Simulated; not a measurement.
# Se6Yb2Ag2, a composed functional +U: a self-consistent calculation at fixed positions

Program: an electronic-structure code (development build), plane waves with its own PAW datasets. The cell is a known structure type with other elements put in, at an estimated volume. It was generated, and needn't be a real material.

## Input

Lengths are in Å, energies in eV and positions fractional. Keys for the starting density, mixing and convergence are left out.

```yaml
crystal:
  lattice:
    - [3.939039, 0.0, 0.0]
    - [1.969519, -6.421672, 0.0]
    - [0.0, 0.0, -9.705107]
  atoms:
    - { symbol: Se, position: [0.088, 0.824, 0.75] }
    - { symbol: Se, position: [0.912, 0.176, 0.25] }
    - { symbol: Yb, position: [0.0, 0.0, 0.0] }
    - { symbol: Yb, position: [0.0, 0.0, 0.5] }
    - { symbol: Se, position: [0.35551, 0.28898, 0.9366] }
    - { symbol: Se, position: [0.64449, 0.71102, 0.4366] }
    - { symbol: Se, position: [0.64449, 0.71102, 0.0634] }
    - { symbol: Se, position: [0.35551, 0.28898, 0.5634] }
    - { symbol: Ag, position: [0.74853, 0.50294, 0.75] }
    - { symbol: Ag, position: [0.25147, 0.49706, 0.25] }
kpoints:
  mp_grid: { grid: [5, 3, 2], shift: [0.0, 0.5, 0.5] }
magnetization:
  spin_polarized: false
scf:
  occupations: { method: fermi_dirac }
hamiltonian:
  pseudopotentials: { kind: paw }
  xc: { exchange: { rpw86: 0.3, rpbe: 0.7 }, correlation: pbe }
  hubbard:
    projectors: all-electron-ortho-atomic
    sites: [{ species: Yb, l: f, u_eff: 2.13 }]
basis:
  ecutwfc: 420
```

## Result

- Free energy: -75772.0562 eV per cell, -7577.2056 eV per atom (its zero depends on the PAW datasets)
- Energy extrapolated to zero smearing: -75771.8349 eV per cell
- Valence electrons: 182
- k-points at the start of the run: 8
- Spin: not polarised

Electrons near each atom are the smooth valence density's integral over a sphere (radii in Å: Se 1.40, Yb 1.40, Ag 1.40). The spheres may overlap, only waves up to 11 Å⁻¹ are summed, and the values aren't ionic charges.

| Atom | Electrons |
|---|---|
| Se 1 | 15.00 |
| Se 2 | 15.00 |
| Yb 3 | 22.19 |
| Yb 4 | 22.19 |
| Se 5 | 14.89 |
| Se 6 | 14.89 |
| Se 7 | 14.89 |
| Se 8 | 14.89 |
| Ag 9 | 17.81 |
| Ag 10 | 17.81 |

Eigenvalues of the Hubbard occupation matrices (for one spin):

- Yb 3 4f: 0.93 0.94 0.95 0.98 0.99 0.99 1.00
- Yb 4 4f: 0.93 0.94 0.95 0.98 0.99 0.99 1.00

Long-wave Fourier components of the smooth valence density, as its integral over the cell times exp(-iG·r), in electrons:

| h k l | d, Å | Re | Im |
|---|---|---|---|
| 0 1 0 | 6.422 | 7.89 | 0.00 |
| 0 1 1 | 5.355 | -4.59 | 0.00 |
| 0 1 -1 | 5.355 | 4.59 | 0.00 |
| 0 0 2 | 4.853 | 19.2 | 0.00 |
| 0 1 2 | 3.872 | 46.8 | 0.00 |
| 0 1 -2 | 3.872 | 46.8 | 0.00 |
| 1 0 0 | 3.766 | 27.2 | 0.00 |
| 1 1 0 | 3.766 | 27.2 | 0.00 |
| 1 0 1 | 3.511 | -0.74 | 0.00 |
| 1 0 -1 | 3.511 | 0.74 | 0.00 |
| 1 1 1 | 3.511 | 0.74 | 0.00 |
| 1 1 -1 | 3.511 | -0.74 | 0.00 |
| 0 2 0 | 3.211 | 7.02 | 0.00 |
| 0 2 1 | 3.048 | -24.6 | 0.00 |

This state isn't known to be the ground state.
